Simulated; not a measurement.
# Fe12Ga4, PBE: a self-consistent calculation at fixed positions

Program: an electronic-structure code (development build), plane waves with its own PAW datasets. The cell is disordered. It was generated, and needn't be a real material.

## Input

Lengths are in Å, energies in eV and positions fractional. Keys for the starting density, mixing and convergence are left out.

```yaml
crystal:
  lattice:
    - [5.898565, -1.394045, 0.76091]
    - [1.00942, 5.92247, 1.212067]
    - [-1.223821, -0.445771, 5.760778]
  atoms:
    - { symbol: Fe, position: [0.590812, 0.653988, 0.827871] }
    - { symbol: Fe, position: [0.96409, 0.170292, 0.016286] }
    - { symbol: Fe, position: [0.861716, 0.807259, 0.568404] }
    - { symbol: Fe, position: [0.677087, 0.640259, 0.244702] }
    - { symbol: Fe, position: [0.141274, 0.570283, 0.735985] }
    - { symbol: Fe, position: [0.582747, 0.277042, 0.988233] }
    - { symbol: Fe, position: [0.295498, 0.195554, 0.256276] }
    - { symbol: Fe, position: [0.426002, 0.365693, 0.599469] }
    - { symbol: Fe, position: [0.361039, 0.945117, 0.924278] }
    - { symbol: Fe, position: [0.968947, 0.382076, 0.351818] }
    - { symbol: Fe, position: [0.989033, 0.772808, 0.026406] }
    - { symbol: Fe, position: [0.764247, 0.174131, 0.648189] }
    - { symbol: Ga, position: [0.136297, 0.090735, 0.607738] }
    - { symbol: Ga, position: [0.312967, 0.569011, 0.107111] }
    - { symbol: Ga, position: [0.631503, 0.015787, 0.306921] }
    - { symbol: Ga, position: [0.32526, 0.807578, 0.441332] }
kpoints:
  mp_grid: { grid: [3, 3, 3], shift: [0.0, 0.5, 0.5] }
magnetization:
  spin_polarized: false
scf:
  occupations: { method: fermi_dirac }
  lower_state_search: "off"
hamiltonian:
  pseudopotentials: { kind: paw }
  xc: pbe
basis:
  ecutwfc: 420
```

## Result

- Free energy: -68886.6174 eV per cell, -4305.4136 eV per atom (its zero depends on the PAW datasets)
- Energy extrapolated to zero smearing: -68886.0465 eV per cell
- Valence electrons: 244
- k-points at the start of the run: 14
- Spin: not polarised

Electrons near each atom are the smooth valence density's integral over a sphere (radii in Å: Fe 1.40, Ga 1.40). The spheres may overlap, only waves up to 11 Å⁻¹ are summed, and the values aren't ionic charges.

| Atom | Electrons |
|---|---|
| Fe 1 | 15.73 |
| Fe 2 | 15.64 |
| Fe 3 | 15.84 |
| Fe 4 | 15.81 |
| Fe 5 | 15.72 |
| Fe 6 | 15.89 |
| Fe 7 | 16.11 |
| Fe 8 | 15.78 |
| Fe 9 | 15.72 |
| Fe 10 | 15.65 |
| Fe 11 | 15.65 |
| Fe 12 | 15.85 |
| Ga 13 | 12.66 |
| Ga 14 | 12.66 |
| Ga 15 | 12.60 |
| Ga 16 | 12.28 |

Long-wave Fourier components of the smooth valence density, as its integral over the cell times exp(-iG·r), in electrons:

| h k l | d, Å | Re | Im |
|---|---|---|---|
| 0 1 0 | 6.103 | 0.88 | -3.78 |
| 1 0 0 | 6.094 | -4.98 | -3.44 |
| 0 0 1 | 5.874 | 4.45 | 1.62 |
| 0 1 1 | 4.421 | -8.39 | 6.03 |
| 1 -1 0 | 4.383 | 8.14 | 1.04 |
| 1 0 -1 | 4.359 | -8.85 | -4.99 |
| 1 1 0 | 4.245 | 3.61 | 3.96 |
| 1 0 1 | 4.111 | -6.18 | -0.38 |
| 0 1 -1 | 4.066 | 3.55 | 6.15 |
| 1 -1 -1 | 3.699 | -6.92 | -8.33 |
| 1 1 1 | 3.470 | -0.83 | 21.8 |
| 1 1 -1 | 3.413 | 30.2 | -30.8 |
| 1 -1 1 | 3.352 | -2.92 | -9.78 |
| 0 2 0 | 3.052 | -31.0 | -23.6 |

This state isn't known to be the ground state.
